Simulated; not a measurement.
# RhZn, PBE: a self-consistent calculation at fixed positions

Program: an electronic-structure code (development build), plane waves with its own PAW datasets. The cell is a known structure type with other elements put in, then strained and with its atoms displaced. It was generated, and needn't be a real material.

## Input

Lengths are in Å, energies in eV and positions fractional. Keys for the starting density, mixing and convergence are left out.

```yaml
crystal:
  lattice:
    - [2.959262, 0.026346, 0.072514]
    - [0.026346, 3.144546, 0.053242]
    - [0.072514, 0.053242, 2.950276]
  atoms:
    - { symbol: Rh, position: [0.432271, 0.506069, 0.494552] }
    - { symbol: Zn, position: [0.069773, 0.019269, 0.032005] }
kpoints:
  mp_grid: { grid: [6, 6, 6], shift: [0.0, 0.5, 0.5] }
magnetization:
  spin_polarized: false
scf:
  occupations: { method: fermi_dirac }
  lower_state_search: "off"
hamiltonian:
  pseudopotentials: { kind: paw }
  xc: pbe
basis:
  ecutwfc: 420
```

## Result

- Free energy: -9722.0676 eV per cell, -4861.0338 eV per atom (its zero depends on the PAW datasets)
- Energy extrapolated to zero smearing: -9722.0361 eV per cell
- Valence electrons: 29
- k-points at the start of the run: 108
- Spin: not polarised

Electrons near each atom are the smooth valence density's integral over a sphere (radii in Å: Rh 1.40, Zn 1.40). The spheres may overlap, only waves up to 11 Å⁻¹ are summed, and the values aren't ionic charges.

| Atom | Electrons |
|---|---|
| Rh 1 | 16.39 |
| Zn 2 | 11.83 |

Long-wave Fourier components of the smooth valence density, as its integral over the cell times exp(-iG·r), in electrons:

| h k l | d, Å | Re | Im |
|---|---|---|---|
| 0 1 0 | 3.143 | -2.55 | -0.62 |
| 1 0 0 | 2.956 | -2.05 | -7.98 |
| 0 0 1 | 2.946 | -2.38 | -2.04 |
| 0 1 1 | 2.187 | 14.1 | -2.19 |
| 1 1 0 | 2.171 | 12.7 | -0.77 |
| 1 0 1 | 2.139 | 12.0 | -0.74 |
| 1 -1 0 | 2.136 | 12.9 | 1.18 |
| 0 1 -1 | 2.114 | 13.8 | 0.01 |
| 1 0 -1 | 2.038 | 12.6 | 1.10 |
| 1 1 1 | 1.799 | -0.92 | -6.30 |
| 1 -1 1 | 1.739 | 0.25 | -5.29 |
| 1 -1 -1 | 1.720 | 0.84 | -2.80 |
| 1 1 -1 | 1.700 | 0.42 | -3.66 |
| 0 2 0 | 1.571 | 9.14 | -1.54 |

This state isn't known to be the ground state.
